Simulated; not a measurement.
# PU, HSE06: a self-consistent calculation at fixed positions

Program: an electronic-structure code (development build), plane waves with its own PAW datasets. The cell matches entry 1538902 of the Crystallography Open Database, at 1.030 times its volume per atom.

## Input

Lengths are in Å, energies in eV and positions fractional. Keys for the starting density, mixing and convergence are left out.

```yaml
crystal:
  lattice:
    - [0.0, 2.819807, 2.819807]
    - [2.819807, 0.0, 2.819807]
    - [2.819807, 2.819807, 0.0]
  atoms:
    - { symbol: P, position: [0.0, 0.0, 0.0] }
    - { symbol: U, position: [0.5, 0.5, 0.5], spin: 2.0 }
kpoints:
  mp_grid: { grid: [3, 3, 3], shift: [0, 0, 0] }
magnetization:
  spin_polarized: true
scf:
  occupations: { method: fermi_dirac }
hamiltonian:
  pseudopotentials: { kind: paw }
  xc: hse06
basis:
  ecutwfc: 420
```

## Result

The hybrid ran on the mesh above. Its free energy and density were then corrected to a 6×6×6 mesh, by adding the change that a PBE run showed between the two meshes.

- Free energy: -14848.9182 eV per cell, -7424.4591 eV per atom (its zero depends on the PAW datasets)
- Valence electrons: 19
- Spin: collinear
- Total spin moment of the cell: about 2.2 μB

Electrons near each atom are the smooth valence density's integral over a sphere (radii in Å: P 1.39, U 1.40). The spheres may overlap, only waves up to 11 Å⁻¹ are summed, and the values aren't ionic charges. The spin moments are the program's own, from other spheres that don't overlap.

| Atom | Electrons | Spin moment, μB |
|---|---|---|
| P 1 | 4.84 | -0.12 |
| U 2 | 10.87 | 2.25 |

Long-wave Fourier components of the smooth valence density, as the integral over the cell of the density times exp(-iG·r), in electrons:

| h k l | d, Å | Re | Im |
|---|---|---|---|
| 0 0 1 | 3.256 | -4.01 | 0.00 |
| 0 1 0 | 3.256 | -4.01 | 0.00 |
| 1 0 0 | 3.256 | -4.01 | 0.00 |
| 1 1 1 | 3.256 | -4.01 | 0.00 |
| 0 1 1 | 2.820 | 6.46 | 0.00 |
| 1 0 1 | 2.820 | 6.46 | 0.00 |
| 1 1 0 | 2.820 | 6.46 | 0.00 |
| 0 1 -1 | 1.994 | 2.32 | 0.00 |
| 1 0 -1 | 1.994 | 2.32 | 0.00 |
| 1 1 2 | 1.994 | 2.32 | 0.00 |
| 1 -1 0 | 1.994 | 2.32 | 0.00 |
| 1 2 1 | 1.994 | 2.32 | 0.00 |
| 2 1 1 | 1.994 | 2.32 | 0.00 |
| 0 1 2 | 1.700 | -1.10 | 0.00 |

This state isn't known to be the ground state. The atoms' spin moments are those before the correction to the finer mesh. An open f shell has many self-consistent states, and a run often ends in a higher one.
